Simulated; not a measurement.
# In5SbRh, r2SCAN: a self-consistent calculation at fixed positions

Program: an electronic-structure code (development build), plane waves with its own PAW datasets. The cell is a known structure type with other elements put in, then strained and with its atoms displaced. It was generated, and needn't be a real material.

## Input

Lengths are in Å, energies in eV and positions fractional. Keys for the starting density, mixing and convergence are left out.

```yaml
crystal:
  lattice:
    - [4.761794, -0.107454, 0.001835]
    - [-0.107454, 4.522419, -0.114784]
    - [0.002972, -0.185894, 7.557608]
  atoms:
    - { symbol: In, position: [0.511073, 0.493048, 0.001409] }
    - { symbol: Sb, position: [0.982099, 0.004967, 0.996855] }
    - { symbol: Rh, position: [0.998297, 0.01792, 0.497539] }
    - { symbol: In, position: [0.476108, 0.989919, 0.299905] }
    - { symbol: In, position: [0.986222, 0.499631, 0.306568] }
    - { symbol: In, position: [0.494925, 0.004117, 0.705544] }
    - { symbol: In, position: [0.008916, 0.491007, 0.702714] }
kpoints:
  mp_grid: { grid: [4, 4, 3], shift: [0.5, 0.5, 0.0] }
magnetization:
  spin_polarized: false
scf:
  occupations: { method: fermi_dirac }
  lower_state_search: "off"
hamiltonian:
  pseudopotentials: { kind: paw }
  xc: r2scan
basis:
  ecutwfc: 500
```

## Result

- Free energy: -40973.6178 eV per cell, -5853.3740 eV per atom (its zero depends on the PAW datasets)
- Energy extrapolated to zero smearing: -40973.5527 eV per cell
- Valence electrons: 97
- k-points at the start of the run: 24
- Spin: not polarised

Electrons near each atom are the smooth valence density's integral over a sphere (radii in Å: In 1.40, Sb 1.40, Rh 1.40). The spheres may overlap, only waves up to 11 Å⁻¹ are summed, and the values aren't ionic charges.

| Atom | Electrons |
|---|---|
| In 1 | 11.45 |
| Sb 2 | 13.04 |
| Rh 3 | 16.38 |
| In 4 | 11.45 |
| In 5 | 11.50 |
| In 6 | 11.45 |
| In 7 | 11.50 |

Long-wave Fourier components of the smooth valence density, as its integral over the cell times exp(-iG·r), in electrons:

| h k l | d, Å | Re | Im |
|---|---|---|---|
| 0 0 1 | 7.551 | -4.85 | 0.25 |
| 1 0 0 | 4.758 | 15.7 | 0.64 |
| 0 1 0 | 4.515 | 15.4 | -2.57 |
| 1 0 -1 | 4.027 | -12.4 | 2.02 |
| 1 0 1 | 4.024 | -12.0 | 2.20 |
| 0 1 -1 | 3.963 | -12.1 | 0.75 |
| 0 1 1 | 3.792 | -9.42 | 0.81 |
| 0 0 2 | 3.775 | 2.99 | 1.99 |
| 1 -1 0 | 3.353 | -3.49 | 0.95 |
| 1 1 0 | 3.202 | -3.10 | -3.07 |
| 1 -1 1 | 3.107 | 13.6 | -0.92 |
| 1 -1 -1 | 3.024 | 16.5 | -0.35 |
| 1 1 -1 | 2.987 | 16.9 | 2.84 |
| 0 1 -2 | 2.970 | 11.9 | -2.22 |

This state isn't known to be the ground state.
